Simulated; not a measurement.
# Zn2V4O8, PBEsol: a self-consistent calculation at fixed positions

Program: an electronic-structure code (development build), plane waves with its own PAW datasets. The cell is a known structure type with other elements put in, at an estimated volume. It was generated, and needn't be a real material.

## Input

Lengths are in Å, energies in eV and positions fractional. Keys for the starting density, mixing and convergence are left out.

```yaml
crystal:
  lattice:
    - [0.0, 4.26907044, 4.26907044]
    - [4.26907044, 0.0, 4.26907044]
    - [4.26907044, 4.26907044, 0.0]
  atoms:
    - { symbol: Zn, position: [0.0, 0.0, 0.0] }
    - { symbol: Zn, position: [0.25, 0.25, 0.25] }
    - { symbol: V, position: [0.625, 0.625, 0.625], spin: 1.0 }
    - { symbol: V, position: [0.125, 0.625, 0.625], spin: -1.0 }
    - { symbol: V, position: [0.625, 0.625, 0.125], spin: -1.0 }
    - { symbol: V, position: [0.625, 0.125, 0.625], spin: 1.0 }
    - { symbol: O, position: [0.38, 0.38, 0.38] }
    - { symbol: O, position: [0.39, 0.87, 0.87] }
    - { symbol: O, position: [0.38, 0.38, 0.86] }
    - { symbol: O, position: [0.87, 0.39, 0.87] }
    - { symbol: O, position: [0.86, 0.38, 0.38] }
    - { symbol: O, position: [0.87, 0.87, 0.87] }
    - { symbol: O, position: [0.38, 0.86, 0.38] }
    - { symbol: O, position: [0.87, 0.87, 0.39] }
kpoints:
  mp_grid: { grid: [4, 4, 4], shift: [0.0, 0.0, 0.0] }
magnetization:
  spin_polarized: true
scf:
  occupations: { method: fermi_dirac }
  lower_state_search: "off"
hamiltonian:
  pseudopotentials: { kind: paw }
  xc: pbesol
basis:
  ecutwfc: 420
```

## Result

- Free energy: -22597.5474 eV per cell, -1614.1105 eV per atom (its zero depends on the PAW datasets)
- Valence electrons: 124
- Spin: collinear
- Total spin moment of the cell: about 0.0 μB

Electrons near each atom are the smooth valence density's integral over a sphere (radii in Å: Zn 1.40, V 1.40, O 0.95). The spheres may overlap, only waves up to 11 Å⁻¹ are summed, and the values aren't ionic charges. The spin moments are the program's own, from other spheres that don't overlap.

| Atom | Electrons | Spin moment, μB |
|---|---|---|
| Zn 1 | 12.06 | 0.00 |
| Zn 2 | 12.06 | 0.00 |
| V 3 | 12.43 | 1.38 |
| V 4 | 12.43 | -1.38 |
| V 5 | 12.43 | -1.38 |
| V 6 | 12.43 | 1.38 |
| O 7 | 5.67 | 0.01 |
| O 8 | 5.67 | -0.01 |
| O 9 | 5.67 | -0.01 |
| O 10 | 5.67 | 0.01 |
| O 11 | 5.67 | -0.01 |
| O 12 | 5.67 | 0.01 |
| O 13 | 5.67 | 0.01 |
| O 14 | 5.67 | -0.01 |

Long-wave Fourier components of the smooth valence density, as its integral over the cell times exp(-iG·r), in electrons:

| h k l | d, Å | Re | Im |
|---|---|---|---|
| 0 0 1 | 4.929 | -6.27 | 6.27 |
| 0 1 0 | 4.929 | -6.27 | 6.27 |
| 1 0 0 | 4.929 | -6.27 | 6.27 |
| 1 1 1 | 4.929 | -6.27 | -6.27 |
| 0 1 -1 | 3.019 | 16.9 | 0.00 |
| 1 0 -1 | 3.019 | 17.0 | 0.00 |
| 1 1 2 | 3.019 | 16.9 | 0.00 |
| 1 -1 0 | 3.019 | 16.9 | 0.00 |
| 1 2 1 | 3.019 | 17.0 | 0.00 |
| 2 1 1 | 3.019 | 16.9 | 0.00 |
| 1 1 -1 | 2.574 | 17.7 | -17.7 |
| 1 2 0 | 2.574 | 17.7 | 17.7 |
| 2 1 0 | 2.574 | 17.7 | 17.7 |
| 2 2 1 | 2.574 | 17.7 | -17.7 |

This state isn't known to be the ground state.
